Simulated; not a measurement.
# Li2S2O6F2, a composed functional: a self-consistent calculation at fixed positions

Program: an electronic-structure code (development build), plane waves with its own PAW datasets. The cell is disordered. It was generated, and needn't be a real material.

## Input

Lengths are in Å, energies in eV and positions fractional. Keys for the starting density, mixing and convergence are left out.

```yaml
crystal:
  lattice:
    - [5.575138, 0.119465, -0.405987]
    - [-0.323818, 5.276354, -0.599491]
    - [0.994728, -0.316733, 5.748674]
  atoms:
    - { symbol: Li, position: [0.437458, 0.701559, 0.247991] }
    - { symbol: Li, position: [0.182023, 0.369433, 0.587732] }
    - { symbol: S, position: [0.919537, 0.495633, 0.220625] }
    - { symbol: S, position: [0.428864, 0.845498, 0.789187] }
    - { symbol: O, position: [0.075015, 0.880296, 0.075868] }
    - { symbol: O, position: [0.346107, 0.166062, 0.148391] }
    - { symbol: O, position: [0.840249, 0.185473, 0.874122] }
    - { symbol: O, position: [0.088192, 0.880357, 0.563306] }
    - { symbol: F, position: [0.480777, 0.358606, 0.88405] }
    - { symbol: F, position: [0.564845, 0.102989, 0.510322] }
    - { symbol: O, position: [0.847066, 0.63823, 0.861833] }
    - { symbol: O, position: [0.655923, 0.480002, 0.575945] }
kpoints:
  mp_grid: { grid: [3, 4, 3], shift: [0.0, 0.0, 0.5] }
magnetization:
  spin_polarized: false
scf:
  occupations: { method: fermi_dirac }
  lower_state_search: "off"
hamiltonian:
  pseudopotentials: { kind: paw }
  xc: { exchange: r2scan, correlation: pbe }
basis:
  ecutwfc: 500
```

## Result

- Free energy: -7219.5212 eV per cell, -601.6268 eV per atom (its zero depends on the PAW datasets)
- Energy extrapolated to zero smearing: -7219.3691 eV per cell
- Valence electrons: 68
- k-points at the start of the run: 19
- Spin: not polarised

Electrons near each atom are the smooth valence density's integral over a sphere (radii in Å: Li 1.40, S 1.32, O 0.95, F 0.96). The spheres may overlap, only waves up to 11 Å⁻¹ are summed, and the values aren't ionic charges.

| Atom | Electrons |
|---|---|
| Li 1 | 2.26 |
| Li 2 | 2.24 |
| S 3 | 4.66 |
| S 4 | 4.52 |
| O 5 | 5.18 |
| O 6 | 5.20 |
| O 7 | 5.13 |
| O 8 | 5.22 |
| F 9 | 6.52 |
| F 10 | 6.54 |
| O 11 | 5.16 |
| O 12 | 5.20 |

Long-wave Fourier components of the smooth valence density, as its integral over the cell times exp(-iG·r), in electrons:

| h k l | d, Å | Re | Im |
|---|---|---|---|
| 0 0 1 | 5.728 | 3.91 | 9.39 |
| 1 0 0 | 5.564 | -4.24 | 2.83 |
| 0 1 0 | 5.237 | 1.00 | -3.86 |
| 0 1 -1 | 4.248 | -2.28 | 1.65 |
| 1 0 1 | 4.191 | -2.99 | -5.13 |
| 1 -1 0 | 3.842 | -1.06 | -20.5 |
| 1 0 -1 | 3.817 | 12.1 | 1.61 |
| 1 1 0 | 3.786 | 4.03 | 2.38 |
| 0 1 1 | 3.570 | -0.93 | -3.80 |
| 1 -1 1 | 3.517 | 5.47 | -0.30 |
| 1 1 -1 | 3.252 | 1.80 | -6.17 |
| 1 1 1 | 3.073 | -0.47 | 5.86 |
| 1 -1 -1 | 2.941 | 5.03 | -2.68 |
| 0 0 2 | 2.864 | 6.74 | -2.37 |

This state isn't known to be the ground state.
